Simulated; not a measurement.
# Ge6Ta3, PBE: a self-consistent calculation at fixed positions

Program: an electronic-structure code (development build), plane waves with its own PAW datasets. The cell is disordered. It was generated, and needn't be a real material.

## Input

Lengths are in Å, energies in eV and positions fractional. Keys for the starting density, mixing and convergence are left out.

```yaml
crystal:
  lattice:
    - [4.810669, -1.161503, -0.047099]
    - [-0.928466, 6.639687, -0.356382]
    - [-0.033318, 0.37694, 5.164999]
  atoms:
    - { symbol: Ge, position: [0.451044, 0.649584, 0.879638] }
    - { symbol: Ge, position: [0.914125, 0.438647, 0.691056] }
    - { symbol: Ge, position: [0.280593, 0.193741, 0.970629] }
    - { symbol: Ge, position: [0.601238, 0.024306, 0.771318] }
    - { symbol: Ge, position: [0.09225, 0.810514, 0.812425] }
    - { symbol: Ge, position: [0.325363, 0.790001, 0.426297] }
    - { symbol: Ta, position: [0.830869, 0.283643, 0.178486] }
    - { symbol: Ta, position: [0.405709, 0.413291, 0.45661] }
    - { symbol: Ta, position: [0.845722, 0.84346, 0.255104] }
kpoints:
  mp_grid: { grid: [4, 3, 4], shift: [0.0, 0.5, 0.5] }
magnetization:
  spin_polarized: false
scf:
  occupations: { method: fermi_dirac }
  lower_state_search: "off"
hamiltonian:
  pseudopotentials: { kind: paw }
  xc: pbe
basis:
  ecutwfc: 420
```

## Result

- Free energy: -55561.5390 eV per cell, -6173.5043 eV per atom (its zero depends on the PAW datasets)
- Energy extrapolated to zero smearing: -55561.4542 eV per cell
- Valence electrons: 123
- k-points at the start of the run: 24
- Spin: not polarised

Electrons near each atom are the smooth valence density's integral over a sphere (radii in Å: Ge 1.40, Ta 1.40). The spheres may overlap, only waves up to 11 Å⁻¹ are summed, and the values aren't ionic charges.

| Atom | Electrons |
|---|---|
| Ge 1 | 13.29 |
| Ge 2 | 13.26 |
| Ge 3 | 13.16 |
| Ge 4 | 13.32 |
| Ge 5 | 13.48 |
| Ge 6 | 13.34 |
| Ta 7 | 11.11 |
| Ta 8 | 11.14 |
| Ta 9 | 11.15 |

Long-wave Fourier components of the smooth valence density, as its integral over the cell times exp(-iG·r), in electrons:

| h k l | d, Å | Re | Im |
|---|---|---|---|
| 0 1 0 | 6.248 | -0.09 | 8.34 |
| 0 0 1 | 5.176 | 6.06 | 17.6 |
| 1 0 0 | 4.604 | -6.19 | -8.02 |
| 1 -1 0 | 4.594 | -12.0 | 2.88 |
| 0 1 1 | 4.003 | 4.55 | -8.82 |
| 0 1 -1 | 3.969 | 14.5 | -6.54 |
| 1 -1 -1 | 3.495 | 7.84 | 13.1 |
| 1 0 -1 | 3.488 | -3.60 | 2.39 |
| 1 0 1 | 3.394 | 6.53 | -3.38 |
| 1 -1 1 | 3.380 | 14.6 | -17.4 |
| 1 1 0 | 3.191 | 6.51 | -1.16 |
| 1 -2 0 | 3.181 | 0.67 | -2.25 |
| 0 2 0 | 3.124 | -15.5 | 14.8 |
| 1 -2 -1 | 2.744 | 8.55 | -7.68 |

This state isn't known to be the ground state.
